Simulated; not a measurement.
# P2Se2U2, PBE: a self-consistent calculation at fixed positions

Program: an electronic-structure code (development build), plane waves with its own PAW datasets. The cell matches entry 9008342 of the Crystallography Open Database, at 1.034 times its volume per atom.

## Input

Lengths are in Å, energies in eV and positions fractional. Keys for the starting density, mixing and convergence are left out.

```yaml
crystal:
  lattice:
    - [3.99525277, 0.0, 0.0]
    - [0.0, 3.99525277, 0.0]
    - [0.0, 0.0, 8.27667526]
  atoms:
    - { symbol: P, position: [0.0, 0.0, 0.0] }
    - { symbol: P, position: [0.5, 0.5, 0.0] }
    - { symbol: Se, position: [0.5, 0.0, 0.6435] }
    - { symbol: Se, position: [0.0, 0.5, 0.3565] }
    - { symbol: U, position: [0.5, 0.0, 0.261] }
    - { symbol: U, position: [0.0, 0.5, 0.739] }
kpoints:
  mp_grid: { grid: [5, 5, 2], shift: [0.0, 0.0, 0.5] }
magnetization:
  spin_polarized: true
scf:
  occupations: { method: fermi_dirac }
hamiltonian:
  pseudopotentials: { kind: paw }
  xc: pbe
basis:
  ecutwfc: 420
```

## Result

- Free energy: -40636.5633 eV per cell, -6772.7606 eV per atom (its zero depends on the PAW datasets)
- Energy extrapolated to zero smearing: -40636.3657 eV per cell
- Valence electrons: 70
- k-points at the start of the run: 6
- Spin: collinear
- Total spin moment of the cell: about 4.5 μB

Electrons near each atom are the smooth valence density's integral over a sphere (radii in Å: P 1.39, Se 1.40, U 1.40). The spheres may overlap, only waves up to 11 Å⁻¹ are summed, and the values aren't ionic charges. The spin moments are the program's own, from other spheres that don't overlap.

| Atom | Electrons | Spin moment, μB |
|---|---|---|
| P 1 | 4.41 | -0.05 |
| P 2 | 4.41 | -0.05 |
| Se 3 | 15.16 | -0.07 |
| Se 4 | 15.16 | -0.07 |
| U 5 | 10.86 | 2.04 |
| U 6 | 10.86 | 2.04 |

Long-wave Fourier components of the smooth valence density, as the integral over the cell of the density times exp(-iG·r), in electrons:

| h k l | d, Å | Re | Im |
|---|---|---|---|
| 0 0 1 | 8.277 | -11.6 | 0.00 |
| 0 0 2 | 4.138 | -16.5 | 0.00 |
| 0 1 1 | 3.598 | 0.00 | 4.85 |
| 0 1 -1 | 3.598 | 0.00 | -4.85 |
| 1 0 1 | 3.598 | 0.00 | -4.85 |
| 1 0 -1 | 3.598 | 0.00 | 4.85 |
| 0 1 2 | 2.874 | 0.00 | -19.3 |
| 0 1 -2 | 2.874 | 0.00 | 19.3 |
| 1 0 2 | 2.874 | 0.00 | 19.3 |
| 1 0 -2 | 2.874 | 0.00 | -19.3 |
| 1 1 0 | 2.825 | -27.7 | 0.00 |
| 1 -1 0 | 2.825 | -27.7 | 0.00 |
| 0 0 3 | 2.759 | 23.2 | 0.00 |
| 1 1 1 | 2.674 | 15.7 | 0.00 |

This state isn't known to be the ground state. An open f shell has many self-consistent states, and a run often ends in a higher one.
